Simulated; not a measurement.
# SnP, PBE: a self-consistent calculation at fixed positions

Program: an electronic-structure code (development build), plane waves with its own PAW datasets. The cell matches entry 4343767 of the Crystallography Open Database, at 1.026 times its volume per atom.

## Input

Lengths are in Å, energies in eV and positions fractional. Keys for the starting density, mixing and convergence are left out.

```yaml
crystal:
  lattice:
    - [0.0, 3.863961, 0.0]
    - [3.863961, 0.0, 0.0]
    - [1.931981, 1.931981, -3.007152]
  atoms:
    - { symbol: Sn, position: [0.0, 0.0, 0.0] }
    - { symbol: P, position: [0.428, 0.428, 0.144] }
kpoints:
  mp_grid: { grid: [6, 6, 6], shift: [0.0, 0.0, 0.5] }
magnetization:
  spin_polarized: false
scf:
  occupations: { method: fermi_dirac, width: 0.0122 }
  lower_state_search: "off"
hamiltonian:
  pseudopotentials: { kind: paw }
  xc: pbe
basis:
  ecutwfc: 420
```

## Result

- Free energy: -6779.9109 eV per cell, -3389.9555 eV per atom (its zero depends on the PAW datasets)
- Energy extrapolated to zero smearing: -6779.9106 eV per cell
- Valence electrons: 19
- k-points at the start of the run: 28
- Spin: not polarised

Electrons near each atom are the smooth valence density's integral over a sphere (radii in Å: Sn 1.40, P 1.39). The spheres may overlap, only waves up to 11 Å⁻¹ are summed, and the values aren't ionic charges.

| Atom | Electrons |
|---|---|
| Sn 1 | 12.21 |
| P 2 | 4.46 |

Long-wave Fourier components of the smooth valence density, as its integral over the cell times exp(-iG·r), in electrons:

| h k l | d, Å | Re | Im |
|---|---|---|---|
| 0 1 1 | 3.251 | 6.78 | 0.92 |
| 1 0 1 | 3.251 | 6.78 | 0.92 |
| 0 1 0 | 3.251 | 6.78 | -0.92 |
| 1 0 0 | 3.251 | 6.78 | -0.92 |
| 0 0 1 | 3.007 | 9.24 | -1.45 |
| 1 1 1 | 2.732 | 8.87 | 0.00 |
| 1 -1 0 | 2.732 | 8.87 | 0.00 |
| 1 1 0 | 2.022 | 5.49 | 0.24 |
| 1 1 2 | 2.022 | 5.49 | -0.24 |
| 1 -1 1 | 2.022 | 5.49 | -0.24 |
| 1 -1 -1 | 2.022 | 5.49 | 0.24 |
| 0 2 1 | 1.932 | 5.16 | 0.00 |
| 2 0 1 | 1.932 | 5.16 | 0.00 |
| 0 1 2 | 1.780 | 4.39 | -0.03 |

This state isn't known to be the ground state.
